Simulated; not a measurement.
# Hg3P4O16Li4, PBE: a self-consistent calculation at fixed positions

Program: an electronic-structure code (development build), plane waves with its own PAW datasets. The cell is a crystal's, with a point defect. It was generated, and needn't be a real material.

## Input

Lengths are in Å, energies in eV and positions fractional. Keys for the starting density, mixing and convergence are left out.

```yaml
crystal:
  lattice:
    - [9.191658, -0.049692, -0.014403]
    - [-0.024846, 4.405195, 0.02182]
    - [-0.012619, 0.038236, 8.021055]
  atoms:
    - { symbol: Hg, position: [0.258789, 0.013421, 0.154622] }
    - { symbol: Hg, position: [0.9867, 0.507691, 0.837694] }
    - { symbol: Hg, position: [0.500066, 0.502794, 0.83907] }
    - { symbol: P, position: [0.992295, 0.521949, 0.24915] }
    - { symbol: P, position: [0.50064, 0.508044, 0.252385] }
    - { symbol: P, position: [0.245189, 0.996481, 0.730481] }
    - { symbol: P, position: [0.741705, 0.018215, 0.746085] }
    - { symbol: O, position: [0.090057, 0.356808, 0.136291] }
    - { symbol: O, position: [0.585326, 0.328736, 0.162776] }
    - { symbol: O, position: [0.155277, 0.788968, 0.866016] }
    - { symbol: O, position: [0.665649, 0.804934, 0.874703] }
    - { symbol: O, position: [0.396092, 0.673039, 0.130043] }
    - { symbol: O, position: [0.915583, 0.690867, 0.132918] }
    - { symbol: O, position: [0.333618, 0.188402, 0.862472] }
    - { symbol: O, position: [0.840262, 0.187792, 0.868886] }
    - { symbol: O, position: [0.103946, 0.675282, 0.366565] }
    - { symbol: O, position: [0.602728, 0.695727, 0.375552] }
    - { symbol: O, position: [0.356216, 0.808974, 0.627807] }
    - { symbol: O, position: [0.847423, 0.808499, 0.643585] }
    - { symbol: O, position: [0.397488, 0.29847, 0.371174] }
    - { symbol: O, position: [0.903872, 0.329786, 0.370633] }
    - { symbol: O, position: [0.143648, 0.212665, 0.634714] }
    - { symbol: O, position: [0.644039, 0.223777, 0.641636] }
    - { symbol: Li, position: [0.262949, 0.528047, 0.506576] }
    - { symbol: Li, position: [0.760666, 0.487009, 0.500221] }
    - { symbol: Li, position: [0.989259, 0.988701, 0.510521] }
    - { symbol: Li, position: [0.506707, 0.98882, 0.50016] }
kpoints:
  mp_grid: { grid: [2, 4, 3], shift: [0.5, 0.0, 0.5] }
magnetization:
  spin_polarized: false
scf:
  occupations: { method: fermi_dirac }
  lower_state_search: "off"
hamiltonian:
  pseudopotentials: { kind: paw }
  xc: pbe
basis:
  ecutwfc: 420
```

## Result

- Free energy: -54363.0324 eV per cell, -2013.4456 eV per atom (its zero depends on the PAW datasets)
- Energy extrapolated to zero smearing: -54362.8527 eV per cell
- Valence electrons: 188
- k-points at the start of the run: 12
- Spin: not polarised

Electrons near each atom are the smooth valence density's integral over a sphere (radii in Å: Hg 1.40, P 1.39, O 0.95, Li 1.40). The spheres may overlap, only waves up to 11 Å⁻¹ are summed, and the values aren't ionic charges.

| Atom | Electrons |
|---|---|
| Hg 1 | 18.53 |
| Hg 2 | 18.76 |
| Hg 3 | 18.61 |
| P 4 | 11.13 |
| P 5 | 10.34 |
| P 6 | 9.03 |
| P 7 | 9.63 |
| O 8 | 5.90 |
| O 9 | 6.06 |
| O 10 | 5.82 |
| O 11 | 5.86 |
| O 12 | 5.89 |
| O 13 | 5.97 |
| O 14 | 5.86 |
| O 15 | 5.92 |
| O 16 | 5.85 |
| O 17 | 5.79 |
| O 18 | 5.89 |
| O 19 | 5.86 |
| O 20 | 5.79 |
| O 21 | 5.89 |
| O 22 | 5.87 |
| O 23 | 5.90 |
| Li 24 | 3.93 |
| Li 25 | 3.82 |
| Li 26 | 3.53 |
| Li 27 | 3.84 |

Long-wave Fourier components of the smooth valence density, as its integral over the cell times exp(-iG·r), in electrons:

| h k l | d, Å | Re | Im |
|---|---|---|---|
| 1 0 0 | 9.191 | -0.54 | -17.2 |
| 0 0 1 | 8.021 | 17.8 | 16.2 |
| 1 0 -1 | 6.052 | 16.9 | -10.2 |
| 1 0 1 | 6.034 | -15.0 | -7.78 |
| 2 0 0 | 4.596 | 15.8 | 4.72 |
| 0 1 0 | 4.405 | -21.2 | 1.08 |
| 0 0 2 | 4.010 | -29.9 | 12.5 |
| 2 0 -1 | 3.993 | 6.65 | -3.65 |
| 1 -1 0 | 3.989 | -1.54 | -16.7 |
| 2 0 1 | 3.982 | 5.39 | 8.28 |
| 1 1 0 | 3.955 | -3.07 | -13.0 |
| 0 1 1 | 3.877 | -8.26 | -3.73 |
| 0 1 -1 | 3.845 | -6.46 | 6.19 |
| 1 0 -2 | 3.680 | 16.0 | 3.51 |

This state isn't known to be the ground state.
